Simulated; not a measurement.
# Cs4Sn2As3, a composed functional: a self-consistent calculation at fixed positions

Program: an electronic-structure code (development build), plane waves with its own PAW datasets. The cell is a crystal's, with a point defect. It was generated, and needn't be a real material.

## Input

Lengths are in Å, energies in eV and positions fractional. Keys for the starting density, mixing and convergence are left out.

```yaml
crystal:
  lattice:
    - [-0.034297, 0.033809, 7.034226]
    - [7.313235, -3.786619, 3.462162]
    - [7.51003, 4.094614, -3.534462]
  atoms:
    - { symbol: Cs, position: [0.340266, 0.00789, 0.696132] }
    - { symbol: Cs, position: [0.646701, 0.994219, 0.294472] }
    - { symbol: Cs, position: [0.149177, 0.698833, 0.009576] }
    - { symbol: Cs, position: [0.835266, 0.304059, 0.976495] }
    - { symbol: Sn, position: [0.257042, 0.493607, 0.497965] }
    - { symbol: Sn, position: [0.755837, 0.495323, 0.50963] }
    - { symbol: As, position: [0.332339, 0.77374, 0.427233] }
    - { symbol: As, position: [0.211084, 0.406183, 0.787418] }
    - { symbol: As, position: [0.815095, 0.576373, 0.232677] }
kpoints:
  mp_grid: { grid: [4, 3, 3], shift: [0.0, 0.5, 0.0] }
magnetization:
  spin_polarized: false
scf:
  occupations: { method: fermi_dirac, width: 0.0131 }
  lower_state_search: "off"
hamiltonian:
  pseudopotentials: { kind: paw }
  xc:
    exchange: { pbe: { weight: 1.0, kappa: 1.119, mu: 0.13 } }
    correlation: pbesol
basis:
  ecutwfc: 420
```

## Result

- Free energy: -48749.5395 eV per cell, -5416.6155 eV per atom (its zero depends on the PAW datasets)
- Energy extrapolated to zero smearing: -48749.5361 eV per cell
- Valence electrons: 109
- k-points at the start of the run: 19
- Spin: not polarised

Electrons near each atom are the smooth valence density's integral over a sphere (radii in Å: Cs 1.40, Sn 1.40, As 1.40). The spheres may overlap, only waves up to 11 Å⁻¹ are summed, and the values aren't ionic charges.

| Atom | Electrons |
|---|---|
| Cs 1 | 6.69 |
| Cs 2 | 6.69 |
| Cs 3 | 6.68 |
| Cs 4 | 6.68 |
| Sn 5 | 12.21 |
| Sn 6 | 12.22 |
| As 7 | 13.99 |
| As 8 | 13.92 |
| As 9 | 13.96 |

Long-wave Fourier components of the smooth valence density, as its integral over the cell times exp(-iG·r), in electrons:

| h k l | d, Å | Re | Im |
|---|---|---|---|
| 0 1 1 | 7.407 | 32.4 | -13.5 |
| 0 0 1 | 7.100 | -22.9 | -5.39 |
| 0 1 0 | 6.860 | -37.2 | 11.4 |
| 1 0 -1 | 6.379 | -11.4 | 8.19 |
| 1 1 0 | 6.329 | -10.0 | -7.96 |
| 1 0 0 | 5.282 | 1.46 | -12.1 |
| 1 1 -1 | 5.231 | 6.25 | 12.2 |
| 1 0 -2 | 4.344 | -12.5 | -2.81 |
| 1 1 1 | 4.342 | -13.8 | 5.43 |
| 0 1 2 | 4.269 | -14.7 | 6.67 |
| 1 -1 -1 | 4.260 | 15.8 | -10.8 |
| 1 2 0 | 4.204 | 17.1 | 8.37 |
| 0 2 1 | 4.113 | -37.0 | -0.40 |
| 1 -1 -2 | 4.061 | 1.94 | 11.4 |

This state isn't known to be the ground state.
